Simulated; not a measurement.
# CoZrO6, PBE with spin-orbit coupling: a self-consistent calculation at fixed positions

Program: an electronic-structure code (development build), plane waves with its own PAW datasets. The cell is a known structure type with other elements put in, then strained and with its atoms displaced. It was generated, and needn't be a real material.

## Input

Lengths are in Å, energies in eV and positions fractional. Keys for the starting density, mixing and convergence are left out.

```yaml
crystal:
  lattice:
    - [-0.015079, 3.803748, 3.804169]
    - [3.768536, 0.004876, 3.784214]
    - [3.761108, 3.776365, 0.012303]
  atoms:
    - { symbol: Co, position: [0.00314, 0.996451, 0.992785], spin: 3, spin_axis: [0.36789, -0.3052, 0.87836] }
    - { symbol: Zr, position: [0.500721, 0.505488, 0.494483] }
    - { symbol: O, position: [0.746669, 0.260242, 0.247869] }
    - { symbol: O, position: [0.256147, 0.751966, 0.241815] }
    - { symbol: O, position: [0.248905, 0.756983, 0.752854] }
    - { symbol: O, position: [0.750898, 0.241735, 0.751333] }
    - { symbol: O, position: [0.248838, 0.250085, 0.74595] }
    - { symbol: O, position: [0.742164, 0.757351, 0.250958] }
kpoints:
  mp_grid: { grid: [4, 4, 4], shift: [0.5, 0.5, 0.5] }
magnetization:
  noncollinear: true
  spin_orbit: true
scf:
  occupations: { method: fermi_dirac }
hamiltonian:
  pseudopotentials: { kind: paw_fr }
  xc: pbe
basis:
  ecutwfc: 420
```

## Result

- Free energy: -12706.8685 eV per cell, -1588.3586 eV per atom (its zero depends on the PAW datasets)
- Energy extrapolated to zero smearing: -12706.7792 eV per cell
- Valence electrons: 65
- k-points at the start of the run: 64
- Spin: spinor wavefunctions
- Total spin moment of the cell: about (1.8, -1.5, 4.4) μB

Electrons near each atom are the smooth valence density's integral over a sphere (radii in Å: Co 1.39, Zr 1.40, O 0.95). The spheres may overlap, only waves up to 11 Å⁻¹ are summed, and the values aren't ionic charges. The spin moments are the program's own, under a smooth weight round each atom that overlaps its neighbours', so an atom can show some of a neighbour's spin and they needn't add up to the total.

| Atom | Electrons | Spin moment (x, y, z), μB |
|---|---|---|
| Co 1 | 17.83 | 0.49, -0.41, 1.17 |
| Zr 2 | 11.88 | 0.03, -0.02, 0.06 |
| O 3 | 5.57 | 0.24, -0.20, 0.57 |
| O 4 | 5.57 | 0.23, -0.20, 0.56 |
| O 5 | 5.58 | 0.24, -0.20, 0.58 |
| O 6 | 5.55 | 0.25, -0.20, 0.59 |
| O 7 | 5.54 | 0.25, -0.21, 0.59 |
| O 8 | 5.59 | 0.22, -0.19, 0.53 |

Long-wave Fourier components of the smooth valence density, as its integral over the cell times exp(-iG·r), in electrons:

| h k l | d, Å | Re | Im |
|---|---|---|---|
| 1 0 0 | 4.392 | 5.53 | -0.23 |
| 1 1 1 | 4.369 | 6.11 | 0.70 |
| 0 1 0 | 4.361 | 6.48 | 0.61 |
| 0 0 1 | 4.350 | 6.31 | 0.34 |
| 1 1 0 | 3.788 | 30.7 | -0.73 |
| 1 0 1 | 3.788 | 30.7 | 1.07 |
| 0 1 1 | 3.772 | 30.7 | 1.76 |
| 2 1 1 | 2.690 | 8.69 | -0.27 |
| 1 -1 0 | 2.681 | 8.66 | -0.14 |
| 1 0 -1 | 2.676 | 8.61 | -1.61 |
| 1 2 1 | 2.670 | 8.63 | 1.79 |
| 0 1 -1 | 2.667 | 8.62 | -0.77 |
| 1 1 2 | 2.665 | 8.58 | 1.48 |
| 2 0 1 | 2.293 | 6.00 | -0.05 |

This state isn't known to be the ground state.
